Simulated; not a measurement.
# In4S4, PBE: a self-consistent calculation at fixed positions

Program: an electronic-structure code (development build), plane waves with its own PAW datasets. The cell is disordered. It was generated, and needn't be a real material.

## Input

Lengths are in Å, energies in eV and positions fractional. Keys for the starting density, mixing and convergence are left out.

```yaml
crystal:
  lattice:
    - [5.521782, -0.236675, 1.103226]
    - [0.418997, 6.253321, -0.288001]
    - [-0.04785, 0.532772, 5.791701]
  atoms:
    - { symbol: In, position: [0.941778, 0.732474, 0.829291] }
    - { symbol: In, position: [0.350315, 0.205728, 0.10374] }
    - { symbol: In, position: [0.878831, 0.231814, 0.782533] }
    - { symbol: In, position: [0.833572, 0.423307, 0.282798] }
    - { symbol: S, position: [0.427668, 0.183968, 0.591155] }
    - { symbol: S, position: [0.409132, 0.635678, 0.541511] }
    - { symbol: S, position: [0.421665, 0.667561, 0.999686] }
    - { symbol: S, position: [0.072023, 0.832007, 0.32223] }
kpoints:
  mp_grid: { grid: [3, 3, 3], shift: [0.5, 0.0, 0.0] }
magnetization:
  spin_polarized: false
scf:
  occupations: { method: fermi_dirac }
  lower_state_search: "off"
hamiltonian:
  pseudopotentials: { kind: paw }
  xc: pbe
basis:
  ecutwfc: 420
```

## Result

- Free energy: -25998.1466 eV per cell, -3249.7683 eV per atom (its zero depends on the PAW datasets)
- Energy extrapolated to zero smearing: -25998.0603 eV per cell
- Valence electrons: 76
- k-points at the start of the run: 14
- Spin: not polarised

Electrons near each atom are the smooth valence density's integral over a sphere (radii in Å: In 1.40, S 1.32). The spheres may overlap, only waves up to 11 Å⁻¹ are summed, and the values aren't ionic charges.

| Atom | Electrons |
|---|---|
| In 1 | 11.29 |
| In 2 | 11.27 |
| In 3 | 11.33 |
| In 4 | 11.31 |
| S 5 | 5.05 |
| S 6 | 4.97 |
| S 7 | 5.04 |
| S 8 | 5.05 |

Long-wave Fourier components of the smooth valence density, as its integral over the cell times exp(-iG·r), in electrons:

| h k l | d, Å | Re | Im |
|---|---|---|---|
| 0 1 0 | 6.268 | -8.00 | -8.04 |
| 0 0 1 | 5.713 | 7.79 | 2.51 |
| 1 0 0 | 5.541 | 8.69 | 2.95 |
| 1 0 1 | 4.399 | -4.76 | 4.93 |
| 0 1 1 | 4.316 | -2.83 | 3.64 |
| 1 1 0 | 4.165 | 0.83 | -2.21 |
| 1 -1 0 | 4.138 | -4.39 | -14.1 |
| 0 1 -1 | 4.134 | 6.41 | -6.87 |
| 1 1 1 | 3.667 | -13.5 | 8.40 |
| 1 0 -1 | 3.658 | 6.75 | -9.29 |
| 1 -1 1 | 3.537 | -4.91 | -1.92 |
| 1 -1 -1 | 3.192 | 13.8 | -3.30 |
| 0 2 0 | 3.134 | -22.4 | -5.86 |
| 1 1 -1 | 3.127 | 0.96 | -1.90 |

This state isn't known to be the ground state.
